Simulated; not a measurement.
# Ga12Co4, a composed functional: a self-consistent calculation at fixed positions

Program: an electronic-structure code (development build), plane waves with its own PAW datasets. The cell matches entry 1536084 of the Crystallography Open Database, at 0.964 times its volume per atom.

## Input

Lengths are in Å, energies in eV and positions fractional. Keys for the starting density, mixing and convergence are left out.

```yaml
crystal:
  lattice:
    - [6.15520916, 0.0, 0.0]
    - [0.0, 6.15520916, 0.0]
    - [0.0, 0.0, 6.35399376]
  atoms:
    - { symbol: Ga, position: [0.15202, 0.15202, 0.25464] }
    - { symbol: Ga, position: [0.34798, 0.65202, 0.75464] }
    - { symbol: Ga, position: [0.84798, 0.84798, 0.25464] }
    - { symbol: Ga, position: [0.65202, 0.34798, 0.75464] }
    - { symbol: Ga, position: [0.65202, 0.34798, 0.24536] }
    - { symbol: Ga, position: [0.84798, 0.84798, 0.74536] }
    - { symbol: Ga, position: [0.34798, 0.65202, 0.24536] }
    - { symbol: Ga, position: [0.15202, 0.15202, 0.74536] }
    - { symbol: Co, position: [0.34619, 0.34619, 0.0] }
    - { symbol: Co, position: [0.15381, 0.84619, 0.5] }
    - { symbol: Co, position: [0.65381, 0.65381, 0.0] }
    - { symbol: Co, position: [0.84619, 0.15381, 0.5] }
    - { symbol: Ga, position: [0.0, 0.5, 0.0] }
    - { symbol: Ga, position: [0.0, 0.5, 0.5] }
    - { symbol: Ga, position: [0.5, 0.0, 0.5] }
    - { symbol: Ga, position: [0.5, 0.0, 0.0] }
kpoints:
  mp_grid: { grid: [3, 3, 3], shift: [0.5, 0.5, 0.5] }
magnetization:
  spin_polarized: true
scf:
  occupations: { method: methfessel_paxton, width: 0.1019 }
hamiltonian:
  pseudopotentials: { kind: paw }
  xc:
    exchange: { pbe: { weight: 1.0, kappa: 0.92, mu: 0.2756 } }
    correlation: { pbe: 1.0 }
basis:
  ecutwfc: 420
```

## Result

- Free energy: -66316.9392 eV per cell, -4144.8087 eV per atom (its zero depends on the PAW datasets)
- Energy extrapolated to zero smearing: -66316.9383 eV per cell
- Valence electrons: 224
- k-points at the start of the run: 6
- Spin: collinear

Electrons near each atom are the smooth valence density's integral over a sphere (radii in Å: Ga 1.40, Co 1.39). The spheres may overlap, only waves up to 11 Å⁻¹ are summed, and the values aren't ionic charges. The spin moments are the program's own, from other spheres that don't overlap.

| Atom | Electrons | Spin moment, μB |
|---|---|---|
| Ga 1 | 12.17 | 0.00 |
| Ga 2 | 12.17 | 0.00 |
| Ga 3 | 12.17 | 0.00 |
| Ga 4 | 12.17 | 0.00 |
| Ga 5 | 12.17 | 0.00 |
| Ga 6 | 12.17 | 0.00 |
| Ga 7 | 12.17 | 0.00 |
| Ga 8 | 12.17 | 0.00 |
| Co 9 | 17.23 | 0.07 |
| Co 10 | 17.23 | 0.07 |
| Co 11 | 17.23 | 0.07 |
| Co 12 | 17.23 | 0.07 |
| Ga 13 | 12.17 | 0.00 |
| Ga 14 | 12.17 | 0.00 |
| Ga 15 | 12.17 | 0.00 |
| Ga 16 | 12.17 | 0.00 |

Long-wave Fourier components of the smooth valence density, as its integral over the cell times exp(-iG·r), in electrons:

| h k l | d, Å | Re | Im |
|---|---|---|---|
| 0 1 1 | 4.421 | -34.9 | 0.00 |
| 0 1 -1 | 4.421 | -34.9 | 0.00 |
| 1 0 1 | 4.421 | -34.9 | 0.00 |
| 1 0 -1 | 4.421 | -34.9 | 0.00 |
| 1 1 0 | 4.352 | 4.73 | 0.00 |
| 1 -1 0 | 4.352 | 4.73 | 0.00 |
| 1 1 1 | 3.591 | -35.8 | 0.00 |
| 1 1 -1 | 3.591 | -35.8 | 0.00 |
| 1 -1 1 | 3.591 | 35.8 | 0.00 |
| 1 -1 -1 | 3.591 | 35.8 | 0.00 |
| 0 0 2 | 3.177 | 14.9 | 0.00 |
| 0 2 0 | 3.078 | -6.12 | 0.00 |
| 2 0 0 | 3.078 | -6.12 | 0.00 |
| 1 2 0 | 2.753 | -16.0 | 0.00 |

This state isn't known to be the ground state.
